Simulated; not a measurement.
# Ta6V2O8, r2SCAN: a self-consistent calculation at fixed positions

Program: an electronic-structure code (development build), plane waves with its own PAW datasets. The cell is a known structure type with other elements put in, at an estimated volume. It was generated, and needn't be a real material.

## Input

Lengths are in Å, energies in eV and positions fractional. Keys for the starting density, mixing and convergence are left out.

```yaml
crystal:
  lattice:
    - [0.0, 4.773302, 0.0]
    - [4.878428, -2.386651, 0.0]
    - [-0.633241, 2.386651, -8.82557]
  atoms:
    - { symbol: Ta, position: [0.30098, 0.11799, 0.59769] }
    - { symbol: Ta, position: [0.78068, 0.38201, 0.90231] }
    - { symbol: Ta, position: [0.69902, 0.88201, 0.40231] }
    - { symbol: Ta, position: [0.21932, 0.61799, 0.09769] }
    - { symbol: Ta, position: [0.0, 0.0, 0.0] }
    - { symbol: Ta, position: [0.0, 0.5, 0.5] }
    - { symbol: V, position: [0.46384, 0.75, 0.75] }
    - { symbol: V, position: [0.53616, 0.25, 0.25] }
    - { symbol: O, position: [0.38242, 0.02631, 0.78927] }
    - { symbol: O, position: [0.14538, 0.47369, 0.71073] }
    - { symbol: O, position: [0.61758, 0.97369, 0.21073] }
    - { symbol: O, position: [0.85462, 0.52631, 0.28927] }
    - { symbol: O, position: [0.57213, 0.71016, 0.8973] }
    - { symbol: O, position: [0.75927, 0.78984, 0.6027] }
    - { symbol: O, position: [0.42787, 0.28984, 0.1027] }
    - { symbol: O, position: [0.24073, 0.21016, 0.3973] }
kpoints:
  mp_grid: { grid: [4, 4, 2], shift: [0.0, 0.0, 0.0] }
magnetization:
  spin_polarized: false
scf:
  occupations: { method: cold, width: 0.0286 }
  lower_state_search: "off"
hamiltonian:
  pseudopotentials: { kind: paw }
  xc: r2scan
basis:
  ecutwfc: 500
```

## Result

- Free energy: -70047.4329 eV per cell, -4377.9646 eV per atom (its zero depends on the PAW datasets)
- Energy extrapolated to zero smearing: -70047.4330 eV per cell
- Valence electrons: 152
- k-points at the start of the run: 20
- Spin: not polarised

Electrons near each atom are the smooth valence density's integral over a sphere (radii in Å: Ta 1.40, V 1.40, O 0.95). The spheres may overlap, only waves up to 11 Å⁻¹ are summed, and the values aren't ionic charges.

| Atom | Electrons |
|---|---|
| Ta 1 | 11.25 |
| Ta 2 | 11.25 |
| Ta 3 | 11.25 |
| Ta 4 | 11.25 |
| Ta 5 | 11.09 |
| Ta 6 | 11.10 |
| V 7 | 15.86 |
| V 8 | 15.86 |
| O 9 | 5.92 |
| O 10 | 5.92 |
| O 11 | 5.92 |
| O 12 | 5.92 |
| O 13 | 5.92 |
| O 14 | 5.92 |
| O 15 | 5.92 |
| O 16 | 5.92 |

Long-wave Fourier components of the smooth valence density, as its integral over the cell times exp(-iG·r), in electrons:

| h k l | d, Å | Re | Im |
|---|---|---|---|
| 0 0 2 | 4.413 | -1.75 | 0.00 |
| 0 1 -1 | 4.396 | 12.0 | 0.00 |
| 1 0 0 | 4.195 | -13.9 | 0.00 |
| 1 -1 1 | 4.195 | -13.9 | 0.00 |
| 0 1 1 | 4.138 | -17.9 | 0.00 |
| 1 0 1 | 4.135 | 6.55 | 0.00 |
| 1 -1 0 | 4.135 | -6.55 | 0.00 |
| 1 0 -1 | 3.517 | -12.4 | 0.00 |
| 1 -1 2 | 3.517 | 12.4 | 0.00 |
| 1 0 2 | 3.413 | 8.44 | 0.00 |
| 1 -1 -1 | 3.413 | 8.44 | 0.00 |
| 1 0 -2 | 2.768 | 43.2 | 0.00 |
| 1 -1 3 | 2.768 | 43.2 | 0.00 |
| 1 0 3 | 2.684 | -14.6 | 0.00 |

This state isn't known to be the ground state.
